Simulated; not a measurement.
# Ce2B4Ru4, PBE: a self-consistent calculation at fixed positions

Program: an electronic-structure code (development build), plane waves with its own PAW datasets. The cell is strained, with displaced atoms. It was generated, and needn't be a real material.

## Input

Lengths are in Å, energies in eV and positions fractional. Keys for the starting density, mixing and convergence are left out.

```yaml
crystal:
  lattice:
    - [-3.401179, 4.416687, -0.049322]
    - [3.375886, -0.072711, 4.909798]
    - [3.267317, 4.320826, 0.00455]
  atoms:
    - { symbol: Ce, position: [0.265301, 0.49901, 0.266247] }
    - { symbol: B, position: [0.56649, 0.529196, 0.530827] }
    - { symbol: B, position: [0.912623, 0.499034, 0.954166] }
    - { symbol: B, position: [0.332615, 0.034188, 0.292442] }
    - { symbol: B, position: [0.690507, 0.049461, 0.667937] }
    - { symbol: Ce, position: [0.005482, 0.993079, 0.00759] }
    - { symbol: Ru, position: [0.899992, 0.780759, 0.604693] }
    - { symbol: Ru, position: [0.623842, 0.231832, 0.870054] }
    - { symbol: Ru, position: [0.367821, 0.723736, 0.652111] }
    - { symbol: Ru, position: [0.617057, 0.262394, 0.375225] }
kpoints:
  mp_grid: { grid: [4, 4, 4], shift: [0.0, 0.0, 0.0] }
magnetization:
  spin_polarized: false
scf:
  occupations: { method: fermi_dirac }
  lower_state_search: "off"
hamiltonian:
  pseudopotentials: { kind: paw }
  xc: pbe
basis:
  ecutwfc: 420
```

## Result

- Free energy: -37293.1816 eV per cell, -3729.3182 eV per atom (its zero depends on the PAW datasets)
- Energy extrapolated to zero smearing: -37293.0364 eV per cell
- Valence electrons: 100
- k-points at the start of the run: 36
- Spin: not polarised

Electrons near each atom are the smooth valence density's integral over a sphere (radii in Å: Ce 1.40, B 1.15, Ru 1.40). The spheres may overlap, only waves up to 11 Å⁻¹ are summed, and the values aren't ionic charges.

| Atom | Electrons |
|---|---|
| Ce 1 | 9.44 |
| B 2 | 3.23 |
| B 3 | 3.19 |
| B 4 | 3.34 |
| B 5 | 3.60 |
| Ce 6 | 9.41 |
| Ru 7 | 15.54 |
| Ru 8 | 15.89 |
| Ru 9 | 15.57 |
| Ru 10 | 16.03 |

Long-wave Fourier components of the smooth valence density, as its integral over the cell times exp(-iG·r), in electrons:

| h k l | d, Å | Re | Im |
|---|---|---|---|
| 0 1 0 | 4.882 | 0.71 | -0.78 |
| 1 -1 0 | 4.748 | -9.60 | -11.8 |
| 1 0 0 | 4.672 | -12.0 | 9.83 |
| 0 1 1 | 4.620 | -9.74 | -8.90 |
| 0 0 1 | 4.593 | -12.6 | 11.3 |
| 1 0 1 | 4.367 | 0.33 | 0.00 |
| 1 -1 -1 | 3.333 | 0.08 | 4.04 |
| 1 -1 1 | 3.271 | -1.11 | -2.65 |
| 1 1 1 | 3.239 | 1.16 | -0.64 |
| 1 -2 0 | 2.808 | 17.8 | -20.5 |
| 1 -2 -1 | 2.774 | 6.54 | 1.06 |
| 0 2 1 | 2.771 | 17.6 | -17.9 |
| 1 1 0 | 2.761 | 19.1 | 19.4 |
| 0 1 -1 | 2.754 | 16.4 | -15.6 |

This state isn't known to be the ground state.
